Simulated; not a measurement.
# SbK2Br6, PBEsol: a self-consistent calculation at fixed positions

Program: an electronic-structure code (development build), plane waves with its own PAW datasets. The cell is a known structure type with other elements put in, then strained and with its atoms displaced. It was generated, and needn't be a real material.

## Input

Lengths are in Å, energies in eV and positions fractional. Keys for the starting density, mixing and convergence are left out.

```yaml
crystal:
  lattice:
    - [-0.01622, 7.617689, 0.00252]
    - [7.628506, -0.01622, -0.04635]
    - [3.838918, 3.798953, -5.376212]
  atoms:
    - { symbol: Sb, position: [0.02701, 0.025431, 0.986633] }
    - { symbol: K, position: [0.286574, 0.779717, 0.457058] }
    - { symbol: K, position: [0.736802, 0.250557, 0.51134] }
    - { symbol: Br, position: [0.302135, 0.270217, 0.478846] }
    - { symbol: Br, position: [0.769909, 0.758758, 0.482375] }
    - { symbol: Br, position: [0.227811, 0.284387, 0.021204] }
    - { symbol: Br, position: [0.263116, 0.753381, 0.99806] }
    - { symbol: Br, position: [0.806393, 0.748915, 0.951055] }
    - { symbol: Br, position: [0.742692, 0.272306, 0.99552] }
kpoints:
  mp_grid: { grid: [3, 3, 4], shift: [0.5, 0.5, 0.5] }
magnetization:
  spin_polarized: false
scf:
  occupations: { method: fermi_dirac }
  lower_state_search: "off"
hamiltonian:
  pseudopotentials: { kind: paw }
  xc: pbesol
basis:
  ecutwfc: 420
```

## Result

- Free energy: -25868.2632 eV per cell, -2874.2515 eV per atom (its zero depends on the PAW datasets)
- Energy extrapolated to zero smearing: -25868.2185 eV per cell
- Valence electrons: 75
- k-points at the start of the run: 18
- Spin: not polarised

Electrons near each atom are the smooth valence density's integral over a sphere (radii in Å: Sb 1.40, K 1.40, Br 1.40). The spheres may overlap, only waves up to 11 Å⁻¹ are summed, and the values aren't ionic charges.

| Atom | Electrons |
|---|---|
| Sb 1 | 12.84 |
| K 2 | 7.77 |
| K 3 | 7.77 |
| Br 4 | 6.02 |
| Br 5 | 6.03 |
| Br 6 | 6.02 |
| Br 7 | 6.01 |
| Br 8 | 5.99 |
| Br 9 | 5.98 |

Long-wave Fourier components of the smooth valence density, as its integral over the cell times exp(-iG·r), in electrons:

| h k l | d, Å | Re | Im |
|---|---|---|---|
| 0 1 1 | 6.249 | 9.84 | -0.80 |
| 1 0 0 | 6.209 | 11.2 | -1.94 |
| 1 0 1 | 6.205 | 13.0 | -1.14 |
| 0 1 0 | 6.177 | 11.6 | -1.89 |
| 1 -1 0 | 5.402 | 7.95 | -2.59 |
| 1 1 1 | 5.379 | 8.11 | -3.55 |
| 0 0 1 | 5.354 | 8.62 | -0.54 |
| 1 -1 -1 | 3.820 | 12.7 | -0.75 |
| 0 2 1 | 3.814 | 14.5 | -1.95 |
| 1 1 2 | 3.810 | 14.3 | -0.88 |
| 2 0 1 | 3.809 | 13.5 | -4.60 |
| 1 -1 1 | 3.785 | 13.9 | 2.33 |
| 1 1 0 | 3.779 | 13.7 | -1.87 |
| 1 -2 -1 | 3.265 | 4.47 | 0.69 |

This state isn't known to be the ground state.
